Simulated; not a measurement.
# Te4CdAl2, a composed functional: a self-consistent calculation at fixed positions

Program: an electronic-structure code (development build), plane waves with its own PAW datasets. The cell is a known structure type with other elements put in, at an estimated volume, with no exact symmetry. It was generated, and needn't be a real material.

## Input

Lengths are in Å, energies in eV and positions fractional. Keys for the starting density, mixing and convergence are left out.

```yaml
crystal:
  lattice:
    - [-0.05761439, 5.8574664, 0.1573963]
    - [5.88373017, -0.05761439, -0.05316674]
    - [2.96705559, 2.74006853, -6.05063819]
  atoms:
    - { symbol: Te, position: [0.377597, 0.372495, 0.750616] }
    - { symbol: Te, position: [0.623127, 0.123452, 0.256289] }
    - { symbol: Te, position: [0.879767, 0.877925, 0.74585] }
    - { symbol: Te, position: [0.125505, 0.62388, 0.249252] }
    - { symbol: Cd, position: [0.004516, 0.001127, 0.000965] }
    - { symbol: Al, position: [0.745313, 0.242398, 0.50912] }
    - { symbol: Al, position: [0.494581, 0.507444, 0.003043] }
kpoints:
  mp_grid: { grid: [4, 4, 3], shift: [0.0, 0.5, 0.5] }
magnetization:
  spin_polarized: false
scf:
  occupations: { method: fermi_dirac }
  lower_state_search: "off"
hamiltonian:
  pseudopotentials: { kind: paw }
  xc:
    exchange: { pbe: { weight: 1.0, kappa: 1.029, mu: 0.137 } }
    correlation: pbesol
basis:
  ecutwfc: 420
```

## Result

- Free energy: -36917.4006 eV per cell, -5273.9144 eV per atom (its zero depends on the PAW datasets)
- Energy extrapolated to zero smearing: -36917.4006 eV per cell
- Valence electrons: 90
- k-points at the start of the run: 24
- Spin: not polarised

Electrons near each atom are the smooth valence density's integral over a sphere (radii in Å: Te 1.40, Cd 1.40, Al 1.40). The spheres may overlap, only waves up to 11 Å⁻¹ are summed, and the values aren't ionic charges.

| Atom | Electrons |
|---|---|
| Te 1 | 14.30 |
| Te 2 | 14.29 |
| Te 3 | 14.33 |
| Te 4 | 14.31 |
| Cd 5 | 19.11 |
| Al 6 | 2.24 |
| Al 7 | 2.16 |

Long-wave Fourier components of the smooth valence density, as the integral over the cell of the density times exp(-iG·r), in electrons:

| h k l | d, Å | Re | Im |
|---|---|---|---|
| 0 0 1 | 6.096 | 17.0 | -0.04 |
| 1 0 0 | 5.387 | 15.5 | 0.84 |
| 0 1 1 | 5.334 | 15.3 | 1.94 |
| 0 1 0 | 5.263 | 16.0 | -1.97 |
| 1 0 1 | 5.169 | 15.6 | -2.62 |
| 1 -1 0 | 4.188 | 15.8 | -0.63 |
| 1 1 1 | 4.109 | 15.7 | -0.52 |
| 1 -1 -1 | 3.535 | 16.1 | -43.1 |
| 1 1 0 | 3.448 | 16.4 | 41.7 |
| 1 0 -1 | 3.423 | 14.0 | -1.72 |
| 1 -1 1 | 3.374 | 16.5 | 41.0 |
| 0 1 2 | 3.370 | 14.6 | -0.37 |
| 1 1 2 | 3.368 | 15.4 | -42.1 |
| 0 1 -1 | 3.317 | 12.8 | 0.41 |

This state isn't known to be the ground state.
